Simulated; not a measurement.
# In2Sc3Rh8Na, r2SCAN: a self-consistent calculation at fixed positions

Program: an electronic-structure code (development build), plane waves with its own PAW datasets. The cell is a known structure type with other elements put in, at an estimated volume. It was generated, and needn't be a real material.

## Input

Lengths are in Å, energies in eV and positions fractional. Keys for the starting density, mixing and convergence are left out.

```yaml
crystal:
  lattice:
    - [3.61016174, 6.25298307, 0.0]
    - [-3.61016174, 6.25298307, 0.0]
    - [0.0, 0.0, 5.78310922]
  atoms:
    - { symbol: In, position: [0.66667, 0.66666, 0.39747] }
    - { symbol: In, position: [0.33333, 0.33334, 0.60253] }
    - { symbol: Sc, position: [0.5, 0.5, 0.0] }
    - { symbol: Sc, position: [0.0, 0.5, 0.0] }
    - { symbol: Sc, position: [0.5, 0.0, 0.0] }
    - { symbol: Rh, position: [0.66667, 0.66666, 0.76784] }
    - { symbol: Rh, position: [0.33333, 0.33334, 0.23216] }
    - { symbol: Rh, position: [0.3558, 0.8221, 0.23651] }
    - { symbol: Rh, position: [0.8221, 0.3558, 0.23651] }
    - { symbol: Rh, position: [0.8221, 0.8221, 0.23651] }
    - { symbol: Rh, position: [0.1779, 0.1779, 0.76349] }
    - { symbol: Rh, position: [0.1779, 0.6442, 0.76349] }
    - { symbol: Rh, position: [0.6442, 0.1779, 0.76349] }
    - { symbol: Na, position: [0.0, 0.0, 0.5] }
kpoints:
  mp_grid: { grid: [3, 3, 3], shift: [0.0, 0.0, 0.5] }
magnetization:
  spin_polarized: false
scf:
  occupations: { method: cold, width: 0.0152 }
  lower_state_search: "off"
hamiltonian:
  pseudopotentials: { kind: paw }
  xc: r2scan
basis:
  ecutwfc: 500
```

## Result

- Free energy: -70438.5225 eV per cell, -5031.3230 eV per atom (its zero depends on the PAW datasets)
- Energy extrapolated to zero smearing: -70438.5225 eV per cell
- Valence electrons: 204
- k-points at the start of the run: 7
- Spin: not polarised

Electrons near each atom are the smooth valence density's integral over a sphere (radii in Å: In 1.40, Sc 1.40, Rh 1.40, Na 1.40). The spheres may overlap, only waves up to 11 Å⁻¹ are summed, and the values aren't ionic charges.

| Atom | Electrons |
|---|---|
| In 1 | 13.17 |
| In 2 | 13.17 |
| Sc 3 | 10.31 |
| Sc 4 | 10.31 |
| Sc 5 | 10.31 |
| Rh 6 | 16.68 |
| Rh 7 | 16.68 |
| Rh 8 | 16.59 |
| Rh 9 | 16.59 |
| Rh 10 | 16.59 |
| Rh 11 | 16.59 |
| Rh 12 | 16.59 |
| Rh 13 | 16.59 |
| Na 14 | 8.56 |

Long-wave Fourier components of the smooth valence density, as its integral over the cell times exp(-iG·r), in electrons:

| h k l | d, Å | Re | Im |
|---|---|---|---|
| 0 1 0 | 6.253 | -19.9 | 0.00 |
| 1 0 0 | 6.253 | -19.9 | 0.00 |
| 1 1 0 | 6.253 | -19.9 | 0.00 |
| 0 0 1 | 5.783 | 13.0 | 0.00 |
| 0 1 1 | 4.246 | 5.28 | 0.00 |
| 0 1 -1 | 4.246 | -22.8 | 0.00 |
| 1 0 1 | 4.246 | 5.28 | 0.00 |
| 1 0 -1 | 4.246 | -22.8 | 0.00 |
| 1 1 1 | 4.246 | -22.8 | 0.00 |
| 1 1 -1 | 4.246 | 5.28 | 0.00 |
| 1 2 0 | 3.610 | 18.3 | 0.00 |
| 1 -1 0 | 3.610 | 18.3 | 0.00 |
| 2 1 0 | 3.610 | 18.3 | 0.00 |
| 0 2 0 | 3.127 | -25.3 | 0.00 |

This state isn't known to be the ground state.
